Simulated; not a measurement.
# BaBr2As2, a composed functional: a self-consistent calculation at fixed positions

Program: an electronic-structure code (development build), plane waves with its own PAW datasets. The cell is a known structure type with other elements put in, then strained and with its atoms displaced. It was generated, and needn't be a real material.

## Input

Lengths are in Å, energies in eV and positions fractional. Keys for the starting density, mixing and convergence are left out.

```yaml
crystal:
  lattice:
    - [-0.081415, 4.831264, 0.057708]
    - [4.927004, -0.081415, -0.027836]
    - [2.455657, 2.306796, -5.775725]
  atoms:
    - { symbol: Ba, position: [0.979609, 0.01768, 0.014895] }
    - { symbol: Br, position: [0.793373, 0.25276, 0.504396] }
    - { symbol: Br, position: [0.270497, 0.761953, 0.519482] }
    - { symbol: As, position: [0.391813, 0.403035, 0.22655] }
    - { symbol: As, position: [0.558534, 0.582796, 0.771679] }
kpoints:
  mp_grid: { grid: [4, 4, 3], shift: [0.5, 0.5, 0.0] }
magnetization:
  spin_polarized: false
scf:
  occupations: { method: fermi_dirac }
  lower_state_search: "off"
hamiltonian:
  pseudopotentials: { kind: paw }
  xc: { exchange: rpw86, correlation: lyp }
basis:
  ecutwfc: 420
```

## Result

- Free energy: -21414.1990 eV per cell, -4282.8398 eV per atom (its zero depends on the PAW datasets)
- Energy extrapolated to zero smearing: -21414.1626 eV per cell
- Valence electrons: 54
- k-points at the start of the run: 24
- Spin: not polarised

Electrons near each atom are the smooth valence density's integral over a sphere (radii in Å: Ba 1.40, Br 1.40, As 1.40). The spheres may overlap, only waves up to 11 Å⁻¹ are summed, and the values aren't ionic charges.

| Atom | Electrons |
|---|---|
| Ba 1 | 7.31 |
| Br 2 | 6.11 |
| Br 3 | 6.15 |
| As 4 | 13.85 |
| As 5 | 13.90 |

Long-wave Fourier components of the smooth valence density, as its integral over the cell times exp(-iG·r), in electrons:

| h k l | d, Å | Re | Im |
|---|---|---|---|
| 0 0 1 | 5.789 | -0.21 | 0.16 |
| 0 1 1 | 4.549 | -11.1 | -1.85 |
| 0 1 0 | 4.514 | -14.8 | -1.64 |
| 1 0 0 | 4.494 | -14.7 | -2.68 |
| 1 0 1 | 4.420 | -9.54 | -2.16 |
| 1 -1 0 | 3.506 | 18.9 | 4.60 |
| 1 1 1 | 3.392 | 17.4 | 6.05 |
| 0 1 2 | 3.054 | 17.4 | -0.45 |
| 1 0 -1 | 3.050 | 10.1 | 1.85 |
| 1 -1 -1 | 3.032 | 12.8 | 1.02 |
| 0 1 -1 | 3.022 | 11.7 | 0.21 |
| 1 0 2 | 2.981 | 16.8 | 2.06 |
| 1 -1 1 | 2.967 | 10.9 | -0.52 |
| 1 1 0 | 2.938 | 17.6 | 0.59 |

This state isn't known to be the ground state.
